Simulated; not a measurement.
# Au2ZnPtS4, a composed functional: a self-consistent calculation at fixed positions

Program: an electronic-structure code (development build), plane waves with its own PAW datasets. The cell is a known structure type with other elements put in, at an estimated volume. It was generated, and needn't be a real material.

## Input

Lengths are in Å, energies in eV and positions fractional. Keys for the starting density, mixing and convergence are left out.

```yaml
crystal:
  lattice:
    - [0.0, 5.48267, 0.0]
    - [5.48267, 0.0, 0.0]
    - [2.741335, 2.741335, -5.473186]
  atoms:
    - { symbol: Au, position: [0.0, 0.0, 0.0] }
    - { symbol: Au, position: [0.75, 0.25, 0.5] }
    - { symbol: Zn, position: [0.25, 0.75, 0.5] }
    - { symbol: Pt, position: [0.5, 0.5, 0.0] }
    - { symbol: S, position: [0.37161, 0.88441, 0.74358] }
    - { symbol: S, position: [0.11559, 0.11519, 0.25642] }
    - { symbol: S, position: [0.88481, 0.37201, 0.74358] }
    - { symbol: S, position: [0.62799, 0.62839, 0.25642] }
kpoints:
  mp_grid: { grid: [4, 4, 4], shift: [0.0, 0.0, 0.5] }
magnetization:
  spin_polarized: false
scf:
  occupations: { method: gaussian, width: 0.023 }
  lower_state_search: "off"
hamiltonian:
  pseudopotentials: { kind: paw }
  xc:
    exchange: { pbe: { weight: 1.0, kappa: 0.486, mu: 0.1355 } }
    correlation: lyp
basis:
  ecutwfc: 420
```

## Result

- Free energy: -45162.8006 eV per cell, -5645.3501 eV per atom (its zero depends on the PAW datasets)
- Energy extrapolated to zero smearing: -45162.8002 eV per cell
- Valence electrons: 92
- k-points at the start of the run: 12
- Spin: not polarised

Electrons near each atom are the smooth valence density's integral over a sphere (radii in Å: Au 1.40, Zn 1.40, Pt 1.40, S 1.32). The spheres may overlap, only waves up to 11 Å⁻¹ are summed, and the values aren't ionic charges.

| Atom | Electrons |
|---|---|
| Au 1 | 18.09 |
| Au 2 | 18.09 |
| Zn 3 | 11.46 |
| Pt 4 | 16.90 |
| S 5 | 5.49 |
| S 6 | 5.49 |
| S 7 | 5.49 |
| S 8 | 5.49 |

Long-wave Fourier components of the smooth valence density, as its integral over the cell times exp(-iG·r), in electrons:

| h k l | d, Å | Re | Im |
|---|---|---|---|
| 0 0 1 | 5.473 | 3.99 | 0.00 |
| 0 1 0 | 4.902 | 1.40 | -5.34 |
| 0 1 1 | 4.902 | 1.40 | 5.34 |
| 1 0 0 | 4.902 | 1.40 | 5.34 |
| 1 0 1 | 4.902 | 1.40 | -5.34 |
| 1 1 1 | 3.877 | 3.61 | 0.00 |
| 1 -1 0 | 3.877 | 3.61 | 0.00 |
| 1 1 0 | 3.164 | 44.3 | -11.1 |
| 1 1 2 | 3.164 | 44.3 | 11.1 |
| 1 -1 1 | 3.164 | 44.3 | -11.1 |
| 1 -1 -1 | 3.164 | 44.3 | 11.1 |
| 0 1 2 | 3.038 | 0.55 | -3.32 |
| 0 1 -1 | 3.038 | 0.55 | 3.32 |
| 1 0 2 | 3.038 | 0.55 | 3.32 |

This state isn't known to be the ground state.
